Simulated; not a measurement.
# Ce2Ge2Pd2, PBE +U: a self-consistent calculation at fixed positions

Program: an electronic-structure code (development build), plane waves with its own PAW datasets. The cell is a known structure type with other elements put in, then strained and with its atoms displaced. It was generated, and needn't be a real material.

## Input

Lengths are in Å, energies in eV and positions fractional. Keys for the starting density, mixing and convergence are left out.

```yaml
crystal:
  lattice:
    - [2.294079, 3.927583, -0.0121]
    - [-2.25543, 3.905269, -0.00307]
    - [-0.014741, -0.014296, 7.383554]
  atoms:
    - { symbol: Ce, position: [0.064432, 0.976614, 0.008662] }
    - { symbol: Ce, position: [0.0434, 0.994167, 0.469195] }
    - { symbol: Ge, position: [0.782552, 0.570285, 0.801692] }
    - { symbol: Ge, position: [0.448009, 0.244364, 0.317258] }
    - { symbol: Pd, position: [0.660272, 0.632445, 0.242953] }
    - { symbol: Pd, position: [0.31345, 0.287076, 0.710907] }
kpoints:
  mp_grid: { grid: [5, 5, 3], shift: [0.5, 0.5, 0.0] }
magnetization:
  spin_polarized: true
scf:
  occupations: { method: gaussian, width: 0.0754 }
hamiltonian:
  pseudopotentials: { kind: paw }
  xc: pbe
  hubbard:
    projectors: all-electron-ortho-atomic
    sites: [{ species: Ce, l: f, u_eff: 7.31 }]
basis:
  ecutwfc: 420
```

## Result

- Free energy: -35688.0428 eV per cell, -5948.0071 eV per atom (its zero depends on the PAW datasets)
- Energy extrapolated to zero smearing: -35688.0362 eV per cell
- Valence electrons: 88
- k-points at the start of the run: 38
- Spin: collinear
- Total spin moment of the cell: about 2.1 μB

Electrons near each atom are the smooth valence density's integral over a sphere (radii in Å: Ce 1.40, Ge 1.40, Pd 1.40). The spheres may overlap, only waves up to 11 Å⁻¹ are summed, and the values aren't ionic charges. The spin moments are the program's own, from other spheres that don't overlap.

| Atom | Electrons | Spin moment, μB |
|---|---|---|
| Ce 1 | 9.35 | 0.97 |
| Ce 2 | 9.50 | 0.95 |
| Ge 3 | 13.15 | 0.00 |
| Ge 4 | 13.24 | 0.00 |
| Pd 5 | 17.49 | 0.00 |
| Pd 6 | 17.43 | 0.00 |

Long-wave Fourier components of the smooth valence density, as the integral over the cell of the density times exp(-iG·r), in electrons:

| h k l | d, Å | Re | Im |
|---|---|---|---|
| 0 0 1 | 7.383 | -4.36 | -2.51 |
| 1 0 0 | 3.951 | -8.58 | 1.80 |
| 0 1 0 | 3.917 | -9.03 | -8.42 |
| 1 1 0 | 3.916 | -12.7 | -6.94 |
| 0 0 2 | 3.692 | -29.1 | 8.83 |
| 1 0 -1 | 3.491 | -3.85 | -4.49 |
| 1 0 1 | 3.476 | 14.8 | 19.1 |
| 1 1 -1 | 3.465 | 5.27 | 1.43 |
| 0 1 1 | 3.462 | 5.17 | 4.90 |
| 0 1 -1 | 3.458 | -10.9 | 14.7 |
| 1 1 1 | 3.454 | -1.34 | -19.9 |
| 1 0 -2 | 2.705 | 27.1 | -5.87 |
| 1 1 -2 | 2.692 | 23.4 | 3.53 |
| 1 0 2 | 2.690 | 13.3 | -9.71 |

This state isn't known to be the ground state. An open f shell has many self-consistent states, and a run often ends in a higher one.
